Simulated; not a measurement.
# AuCl2F2, a composed functional: a self-consistent calculation at fixed positions

Program: an electronic-structure code (development build), plane waves with its own PAW datasets. The system is an isolated atom, molecule or cluster in a periodic box.

## Input

Lengths are in Å, energies in eV and positions fractional. Keys for the starting density, mixing and convergence are left out.

```yaml
crystal:
  lattice:
    - [15.538565, 0.0, 0.0]
    - [0.0, 15.538565, 0.0]
    - [0.0, 0.0, 15.538565]
  atoms:
    - { symbol: Au, position: [0.5, 0.5, 0.5] }
    - { symbol: Cl, position: [0.639180718, 0.5, 0.5] }
    - { symbol: Cl, position: [0.5, 0.639180718, 0.5] }
    - { symbol: F, position: [0.38813739, 0.5, 0.5] }
    - { symbol: F, position: [0.5, 0.38813739, 0.5] }
kpoints:
  mp_grid: { grid: [1, 1, 1], shift: [0.0, 0.0, 0.0] }
magnetization:
  spin_polarized: true
scf:
  occupations: { method: cold, width: 0.0119 }
hamiltonian:
  pseudopotentials: { kind: paw }
  xc: { exchange: r2scan, correlation: pbesol }
basis:
  ecutwfc: 500
```

## Result

- Free energy: -16968.4829 eV per cell, -3393.6966 eV per atom (its zero depends on the PAW datasets)
- Energy extrapolated to zero smearing: -16968.4829 eV per cell
- Valence electrons: 47
- k-points at the start of the run: 1
- Spin: collinear
- Total spin moment of the cell: about 1.0 μB

Electrons near each atom are the smooth valence density's integral over a sphere (radii in Å: Au 1.40, Cl 1.28, F 0.96). The spheres may overlap, only waves up to 11 Å⁻¹ are summed, and the values aren't ionic charges. The spin moments are the program's own, from other spheres that don't overlap.

| Atom | Electrons | Spin moment, μB |
|---|---|---|
| Au 1 | 19.18 | 0.18 |
| Cl 2 | 6.28 | 0.19 |
| Cl 3 | 6.28 | 0.19 |
| F 4 | 6.86 | 0.07 |
| F 5 | 6.86 | 0.07 |

Long-wave Fourier components of the smooth valence density, as its integral over the cell times exp(-iG·r), in electrons:

| h k l | d, Å | Re | Im |
|---|---|---|---|
| 0 0 1 | 15.539 | -46.1 | 0.00 |
| 0 1 0 | 15.539 | -41.9 | 0.68 |
| 1 0 0 | 15.539 | -41.9 | 0.68 |
| 0 1 1 | 10.987 | 41.2 | -0.59 |
| 0 1 -1 | 10.987 | 41.2 | -0.59 |
| 1 0 1 | 10.987 | 41.2 | -0.59 |
| 1 0 -1 | 10.987 | 41.2 | -0.59 |
| 1 1 0 | 10.987 | 37.1 | -1.16 |
| 1 -1 0 | 10.987 | 37.1 | 0.00 |
| 1 1 1 | 8.971 | -36.4 | 0.99 |
| 1 1 -1 | 8.971 | -36.4 | 0.99 |
| 1 -1 1 | 8.971 | -36.4 | 0.00 |
| 1 -1 -1 | 8.971 | -36.4 | 0.00 |
| 0 0 2 | 7.769 | 43.6 | 0.00 |

This state isn't known to be the ground state.
